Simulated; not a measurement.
# N2Zn2Li2, PBE: a self-consistent calculation at fixed positions

Program: an electronic-structure code (development build), plane waves with its own PAW datasets. The cell is strained, with displaced atoms. It was generated, and needn't be a real material.

## Input

Lengths are in Å, energies in eV and positions fractional. Keys for the starting density, mixing and convergence are left out.

```yaml
crystal:
  lattice:
    - [-2.404725, -0.006754, 2.409665]
    - [2.417599, 0.000822, 2.422538]
    - [0.007576, 4.841759, -0.005932]
  atoms:
    - { symbol: "N", position: [0.955189, 0.038579, 0.98036] }
    - { symbol: "N", position: [0.526839, 0.556931, 0.519984] }
    - { symbol: Zn, position: [0.988916, 0.485018, 0.749264] }
    - { symbol: Zn, position: [0.485296, 0.015813, 0.252044] }
    - { symbol: Li, position: [0.964332, 0.532139, 0.238797] }
    - { symbol: Li, position: [0.513988, 0.00689, 0.766438] }
kpoints:
  mp_grid: { grid: [5, 5, 4], shift: [0.5, 0.0, 0.0] }
magnetization:
  spin_polarized: false
scf:
  occupations: { method: gaussian, width: 0.0667 }
  lower_state_search: "off"
hamiltonian:
  pseudopotentials: { kind: paw }
  xc: pbe
basis:
  ecutwfc: 420
```

## Result

- Free energy: -7816.3720 eV per cell, -1302.7287 eV per atom (its zero depends on the PAW datasets)
- Energy extrapolated to zero smearing: -7816.3720 eV per cell
- Valence electrons: 40
- k-points at the start of the run: 51
- Spin: not polarised

Electrons near each atom are the smooth valence density's integral over a sphere (radii in Å: N 1.02, Zn 1.40, Li 1.40). The spheres may overlap, only waves up to 11 Å⁻¹ are summed, and the values aren't ionic charges.

| Atom | Electrons |
|---|---|
| N 1 | 4.93 |
| N 2 | 4.88 |
| Zn 3 | 12.02 |
| Zn 4 | 11.61 |
| Li 5 | 3.71 |
| Li 6 | 4.22 |

Long-wave Fourier components of the smooth valence density, as the integral over the cell of the density times exp(-iG·r), in electrons:

| h k l | d, Å | Re | Im |
|---|---|---|---|
| 0 0 1 | 4.842 | 0.23 | 1.12 |
| 0 1 0 | 3.422 | 0.19 | -0.99 |
| 1 0 0 | 3.404 | -0.13 | 2.16 |
| 0 1 1 | 2.795 | 6.56 | -14.4 |
| 0 1 -1 | 2.794 | 5.89 | 10.6 |
| 1 0 -1 | 2.790 | 7.59 | -12.1 |
| 1 0 1 | 2.780 | 5.08 | 12.9 |
| 0 0 2 | 2.421 | -12.7 | 0.22 |
| 1 1 0 | 2.416 | -12.9 | -2.25 |
| 1 -1 0 | 2.411 | -12.7 | 0.07 |
| 1 1 -1 | 2.164 | -0.88 | 0.65 |
| 1 -1 -1 | 2.161 | 1.99 | 0.44 |
| 1 1 1 | 2.160 | 1.21 | 1.95 |
| 1 -1 1 | 2.156 | -2.83 | 0.99 |

This state isn't known to be the ground state.
